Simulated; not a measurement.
# Cs4N4C5S4, PBE: a self-consistent calculation at fixed positions

Program: an electronic-structure code (development build), plane waves with its own PAW datasets. The cell is a crystal's, with a point defect. It was generated, and needn't be a real material.

## Input

Lengths are in Å, energies in eV and positions fractional. Keys for the starting density, mixing and convergence are left out.

```yaml
crystal:
  lattice:
    - [7.043763, 0.021229, -0.030614]
    - [0.024162, 8.025096, -0.002523]
    - [-0.030499, -0.002208, 7.075164]
  atoms:
    - { symbol: Cs, position: [0.213111, 0.004188, 0.751793] }
    - { symbol: Cs, position: [0.785539, 0.502676, 0.246387] }
    - { symbol: Cs, position: [0.787717, 0.999179, 0.249385] }
    - { symbol: Cs, position: [0.213858, 0.495271, 0.752788] }
    - { symbol: "N", position: [0.079363, 0.247114, 0.399762] }
    - { symbol: "N", position: [0.92, 0.250934, 0.89859] }
    - { symbol: "N", position: [0.077668, 0.750449, 0.100668] }
    - { symbol: "N", position: [0.920879, 0.749283, 0.598471] }
    - { symbol: C, position: [0.203046, 0.247753, 0.280121] }
    - { symbol: C, position: [0.795238, 0.246303, 0.78008] }
    - { symbol: C, position: [0.203788, 0.752248, 0.22248] }
    - { symbol: C, position: [0.792691, 0.751265, 0.721529] }
    - { symbol: S, position: [0.380152, 0.246822, 0.09652] }
    - { symbol: S, position: [0.612584, 0.248795, 0.600214] }
    - { symbol: S, position: [0.387798, 0.753, 0.403672] }
    - { symbol: S, position: [0.616062, 0.751923, 0.907836] }
    - { symbol: C, position: [0.313252, 0.035219, 0.195157] }
kpoints:
  mp_grid: { grid: [3, 3, 3], shift: [0.0, 0.5, 0.5] }
magnetization:
  spin_polarized: false
scf:
  occupations: { method: fermi_dirac }
  lower_state_search: "off"
hamiltonian:
  pseudopotentials: { kind: paw }
  xc: pbe
basis:
  ecutwfc: 420
```

## Result

- Free energy: -29079.6392 eV per cell, -1710.5670 eV per atom (its zero depends on the PAW datasets)
- Energy extrapolated to zero smearing: -29079.5358 eV per cell
- Valence electrons: 100
- k-points at the start of the run: 14
- Spin: not polarised

Electrons near each atom are the smooth valence density's integral over a sphere (radii in Å: Cs 1.40, N 1.02, C 1.06, S 1.32). The spheres may overlap, only waves up to 11 Å⁻¹ are summed, and the values aren't ionic charges.

| Atom | Electrons |
|---|---|
| Cs 1 | 6.71 |
| Cs 2 | 6.71 |
| Cs 3 | 6.71 |
| Cs 4 | 6.71 |
| N 5 | 5.19 |
| N 6 | 5.21 |
| N 7 | 5.15 |
| N 8 | 5.08 |
| C 9 | 4.53 |
| C 10 | 4.50 |
| C 11 | 4.40 |
| C 12 | 4.30 |
| S 13 | 5.56 |
| S 14 | 5.38 |
| S 15 | 5.35 |
| S 16 | 5.36 |
| C 17 | 3.39 |

Long-wave Fourier components of the smooth valence density, as its integral over the cell times exp(-iG·r), in electrons:

| h k l | d, Å | Re | Im |
|---|---|---|---|
| 0 1 0 | 8.025 | 4.26 | -0.99 |
| 0 0 1 | 7.075 | 1.57 | -3.42 |
| 1 0 0 | 7.043 | 10.1 | -3.29 |
| 1 1 0 | 5.310 | -2.61 | -3.22 |
| 0 1 -1 | 5.309 | 0.84 | 3.12 |
| 0 1 1 | 5.306 | 1.07 | -3.36 |
| 1 -1 0 | 5.278 | 0.07 | -3.19 |
| 1 0 -1 | 5.013 | 3.45 | -1.73 |
| 1 0 1 | 4.970 | -4.10 | 0.07 |
| 1 1 -1 | 4.261 | 1.70 | -2.53 |
| 1 -1 -1 | 4.243 | 3.03 | -1.41 |
| 1 1 1 | 4.233 | -3.78 | 0.64 |
| 1 -1 1 | 4.218 | -2.87 | -0.56 |
| 0 2 0 | 4.013 | -21.0 | -1.43 |

This state isn't known to be the ground state.
